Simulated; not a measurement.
# F3KMn, HSE06: a self-consistent calculation at fixed positions

Program: an electronic-structure code (development build), plane waves with its own PAW datasets. The cell is strained, with displaced atoms. It was generated, and needn't be a real material.

## Input

Lengths are in Å, energies in eV and positions fractional. Keys for the starting density, mixing and convergence are left out.

```yaml
crystal:
  lattice:
    - [4.077438, 0.050526, 0.009791]
    - [0.050526, 4.0638, 0.052086]
    - [0.009791, 0.052086, 4.077879]
  atoms:
    - { symbol: F, position: [0.503728, 0.015794, 0.000285] }
    - { symbol: F, position: [0.994946, 0.483419, 0.980727] }
    - { symbol: F, position: [0.002764, 0.014767, 0.497659] }
    - { symbol: K, position: [0.550993, 0.490231, 0.549549] }
    - { symbol: Mn, position: [0.948229, 0.001101, 0.971218], spin: 4.5 }
kpoints:
  mp_grid: { grid: [3, 3, 3], shift: [0, 0, 0] }
magnetization:
  spin_polarized: true
scf:
  occupations: { method: cold, width: 0.0143 }
hamiltonian:
  pseudopotentials: { kind: paw }
  xc: hse06
basis:
  ecutwfc: 420
```

## Result

The hybrid ran on the mesh above. Its free energy and density were then corrected to a 5×5×5 mesh, by adding the change that a PBE run showed between the two meshes.

- Free energy: -7866.3271 eV per cell, -1573.2654 eV per atom (its zero depends on the PAW datasets)
- Valence electrons: 45
- k-points at the start of the run: 14
- Spin: collinear
- Total spin moment of the cell: about 5.0 μB

Electrons near each atom are the smooth valence density's integral over a sphere (radii in Å: F 0.96, K 1.40, Mn 1.40). The spheres may overlap, only waves up to 11 Å⁻¹ are summed, and the values aren't ionic charges. The spin moments are the program's own, from other spheres that don't overlap.

| Atom | Electrons | Spin moment, μB |
|---|---|---|
| F 1 | 6.83 | 0.08 |
| F 2 | 6.80 | 0.07 |
| F 3 | 6.80 | 0.07 |
| K 4 | 7.86 | 0.00 |
| Mn 5 | 14.81 | 3.88 |

Long-wave Fourier components of the smooth valence density, as its integral over the cell times exp(-iG·r), in electrons:

| h k l | d, Å | Re | Im |
|---|---|---|---|
| 0 0 1 | 4.077 | 11.9 | 4.74 |
| 1 0 0 | 4.077 | 11.5 | 6.03 |
| 0 1 0 | 4.062 | 11.8 | -2.33 |
| 0 1 1 | 2.915 | 9.45 | -0.80 |
| 1 1 0 | 2.914 | 9.01 | 1.26 |
| 1 0 1 | 2.889 | 7.29 | 3.03 |
| 1 0 -1 | 2.876 | 9.42 | 1.22 |
| 1 -1 0 | 2.842 | 8.57 | 1.88 |
| 0 1 -1 | 2.841 | 8.95 | 0.02 |
| 1 1 1 | 2.395 | -9.59 | 6.27 |
| 1 -1 -1 | 2.348 | -9.11 | 1.86 |
| 1 1 -1 | 2.347 | -9.13 | 2.10 |
| 1 -1 1 | 2.316 | -9.20 | 5.71 |
| 0 0 2 | 2.038 | 22.0 | 2.10 |

This state isn't known to be the ground state.
